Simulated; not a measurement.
# Fe2S4, PBE: a self-consistent calculation at fixed positions

Program: an electronic-structure code (development build), plane waves with its own PAW datasets. The cell is a known structure type with other elements put in, at an estimated volume. It was generated, and needn't be a real material.

## Input

Lengths are in Å, energies in eV and positions fractional. Keys for the starting density, mixing and convergence are left out.

```yaml
crystal:
  lattice:
    - [3.342398, 0.0, 0.0]
    - [0.0, 4.637154, 0.0]
    - [0.0, 0.0, 5.436064]
  atoms:
    - { symbol: Fe, position: [0.0, 0.0, 0.0] }
    - { symbol: Fe, position: [0.5, 0.5, 0.5] }
    - { symbol: S, position: [0.0, 0.22, 0.36] }
    - { symbol: S, position: [0.5, 0.28, 0.86] }
    - { symbol: S, position: [0.0, 0.78, 0.64] }
    - { symbol: S, position: [0.5, 0.72, 0.14] }
kpoints:
  mp_grid: { grid: [5, 4, 4], shift: [0.0, 0.0, 0.0] }
magnetization:
  spin_polarized: false
scf:
  occupations: { method: fermi_dirac }
  lower_state_search: "off"
hamiltonian:
  pseudopotentials: { kind: paw }
  xc: pbe
basis:
  ecutwfc: 420
```

## Result

- Free energy: -12572.1349 eV per cell, -2095.3558 eV per atom (its zero depends on the PAW datasets)
- Energy extrapolated to zero smearing: -12572.1242 eV per cell
- Valence electrons: 56
- k-points at the start of the run: 27
- Spin: not polarised

Electrons near each atom are the smooth valence density's integral over a sphere (radii in Å: Fe 1.40, S 1.32). The spheres may overlap, only waves up to 11 Å⁻¹ are summed, and the values aren't ionic charges.

| Atom | Electrons |
|---|---|
| Fe 1 | 16.56 |
| Fe 2 | 16.56 |
| S 3 | 5.47 |
| S 4 | 5.47 |
| S 5 | 5.47 |
| S 6 | 5.47 |

Long-wave Fourier components of the smooth valence density, as its integral over the cell times exp(-iG·r), in electrons:

| h k l | d, Å | Re | Im |
|---|---|---|---|
| 0 1 1 | 3.528 | 23.4 | 0.00 |
| 0 1 -1 | 3.528 | 23.4 | 0.00 |
| 1 0 1 | 2.847 | 16.3 | 0.00 |
| 1 0 -1 | 2.847 | 16.3 | 0.00 |
| 0 0 2 | 2.718 | 20.0 | 0.00 |
| 1 1 0 | 2.712 | 23.1 | 0.00 |
| 1 -1 0 | 2.712 | 23.1 | 0.00 |
| 1 1 1 | 2.426 | -4.84 | 0.00 |
| 1 1 -1 | 2.426 | 4.84 | 0.00 |
| 1 -1 1 | 2.426 | 4.84 | 0.00 |
| 1 -1 -1 | 2.426 | -4.84 | 0.00 |
| 0 1 2 | 2.345 | 5.69 | 0.00 |
| 0 1 -2 | 2.345 | -5.69 | 0.00 |
| 0 2 0 | 2.319 | 13.8 | 0.00 |

This state isn't known to be the ground state.
